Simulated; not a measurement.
# B2I2O2, r2SCAN: a self-consistent calculation at fixed positions

Program: an electronic-structure code (development build), plane waves with its own PAW datasets. The cell is a known structure type with other elements put in, at an estimated volume, with no exact symmetry. It was generated, and needn't be a real material.

## Input

Lengths are in Å, energies in eV and positions fractional. Keys for the starting density, mixing and convergence are left out.

```yaml
crystal:
  lattice:
    - [3.45600821, -0.00040302, -0.00054105]
    - [-0.00040302, 3.44497564, -0.00433343]
    - [-0.00128764, -0.01031923, 8.22311523]
  atoms:
    - { symbol: B, position: [0.744598, 0.725994, 0.38286] }
    - { symbol: B, position: [0.279699, 0.253559, 0.618547] }
    - { symbol: I, position: [0.246204, 0.264528, 0.17277] }
    - { symbol: I, position: [0.779099, 0.741082, 0.830406] }
    - { symbol: O, position: [0.736401, 0.250677, 0.514874] }
    - { symbol: O, position: [0.227794, 0.775092, 0.487708] }
kpoints:
  mp_grid: { grid: [5, 5, 3], shift: [0.5, 0.5, 0.5] }
magnetization:
  spin_polarized: false
scf:
  occupations: { method: fermi_dirac, width: 0.0766 }
  lower_state_search: "off"
hamiltonian:
  pseudopotentials: { kind: paw }
  xc: r2scan
basis:
  ecutwfc: 500
```

## Result

- Free energy: -16496.6795 eV per cell, -2749.4466 eV per atom (its zero depends on the PAW datasets)
- Energy extrapolated to zero smearing: -16496.6393 eV per cell
- Valence electrons: 52
- k-points at the start of the run: 38
- Spin: not polarised

Electrons near each atom are the smooth valence density's integral over a sphere (radii in Å: B 1.15, I 1.40, O 0.95). The spheres may overlap, only waves up to 11 Å⁻¹ are summed, and the values aren't ionic charges.

| Atom | Electrons |
|---|---|
| B 1 | 2.07 |
| B 2 | 2.11 |
| I 3 | 14.98 |
| I 4 | 14.98 |
| O 5 | 5.56 |
| O 6 | 5.54 |

Long-wave Fourier components of the smooth valence density, as its integral over the cell times exp(-iG·r), in electrons:

| h k l | d, Å | Re | Im |
|---|---|---|---|
| 0 0 1 | 8.223 | -0.46 | -0.04 |
| 0 0 2 | 4.112 | -3.43 | 0.11 |
| 1 0 0 | 3.456 | 2.26 | -0.13 |
| 0 1 0 | 3.445 | -1.18 | -0.05 |
| 1 0 -1 | 3.186 | 18.6 | -1.21 |
| 1 0 1 | 3.186 | -16.6 | 1.32 |
| 0 1 -1 | 3.180 | 14.8 | -0.13 |
| 0 1 1 | 3.175 | -17.4 | 0.64 |
| 0 0 3 | 2.741 | -25.2 | 0.73 |
| 1 0 -2 | 2.646 | 14.3 | -1.06 |
| 1 0 2 | 2.645 | -15.8 | 1.85 |
| 0 1 -2 | 2.644 | 19.2 | 0.01 |
| 0 1 2 | 2.637 | -16.5 | 0.52 |
| 1 -1 0 | 2.440 | 10.2 | -2.65 |

This state isn't known to be the ground state.
